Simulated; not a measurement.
# HfPt, a composed functional: a self-consistent calculation at fixed positions

Program: an electronic-structure code (development build), plane waves with its own PAW datasets. The cell is strained, with displaced atoms. It was generated, and needn't be a real material.

## Input

Lengths are in Å, energies in eV and positions fractional. Keys for the starting density, mixing and convergence are left out.

```yaml
crystal:
  lattice:
    - [3.263035, 0.048708, 0.023617]
    - [0.048708, 3.243052, 0.000683]
    - [0.023617, 0.000683, 3.261203]
  atoms:
    - { symbol: Hf, position: [0.971661, 0.033927, 0.985818] }
    - { symbol: Pt, position: [0.502216, 0.494436, 0.497943] }
kpoints:
  mp_grid: { grid: [4, 4, 4], shift: [0, 0, 0] }
magnetization:
  spin_polarized: false
scf:
  occupations: { method: fermi_dirac, width: 0.018 }
hamiltonian:
  pseudopotentials: { kind: paw }
  xc: { preset: r2scan0, exx: 0.2 }
basis:
  ecutwfc: 500
```

## Result

The hybrid ran on the mesh above. Its free energy and density were then corrected to a 6×6×6 mesh, by adding the change that an r2SCAN run showed between the two meshes.

- Free energy: -28265.4382 eV per cell, -14132.7191 eV per atom (its zero depends on the PAW datasets)
- Valence electrons: 44
- k-points at the start of the run: 36
- Spin: not polarised

Electrons near each atom are the smooth valence density's integral over a sphere (radii in Å: Hf 1.40, Pt 1.40). The spheres may overlap, only waves up to 11 Å⁻¹ are summed, and the values aren't ionic charges.

| Atom | Electrons |
|---|---|
| Hf 1 | 24.05 |
| Pt 2 | 17.34 |

Long-wave Fourier components of the smooth valence density, as its integral over the cell times exp(-iG·r), in electrons:

| h k l | d, Å | Re | Im |
|---|---|---|---|
| 1 0 0 | 3.262 | 6.23 | 3.43 |
| 0 0 1 | 3.261 | 6.44 | 1.48 |
| 0 1 0 | 3.242 | 6.10 | -4.30 |
| 1 1 0 | 2.335 | 22.4 | -0.33 |
| 1 0 1 | 2.323 | 21.7 | 3.73 |
| 0 1 1 | 2.299 | 21.9 | -1.35 |
| 0 1 -1 | 2.299 | 21.3 | -3.99 |
| 1 0 -1 | 2.290 | 21.8 | 1.03 |
| 1 -1 0 | 2.266 | 20.5 | 4.87 |
| 1 1 1 | 1.908 | 5.74 | 0.43 |
| 1 1 -1 | 1.889 | 5.64 | -1.45 |
| 1 -1 1 | 1.869 | 4.44 | 5.38 |
| 1 -1 -1 | 1.852 | 5.19 | 3.63 |
| 2 0 0 | 1.631 | 12.7 | 3.04 |

This state isn't known to be the ground state.
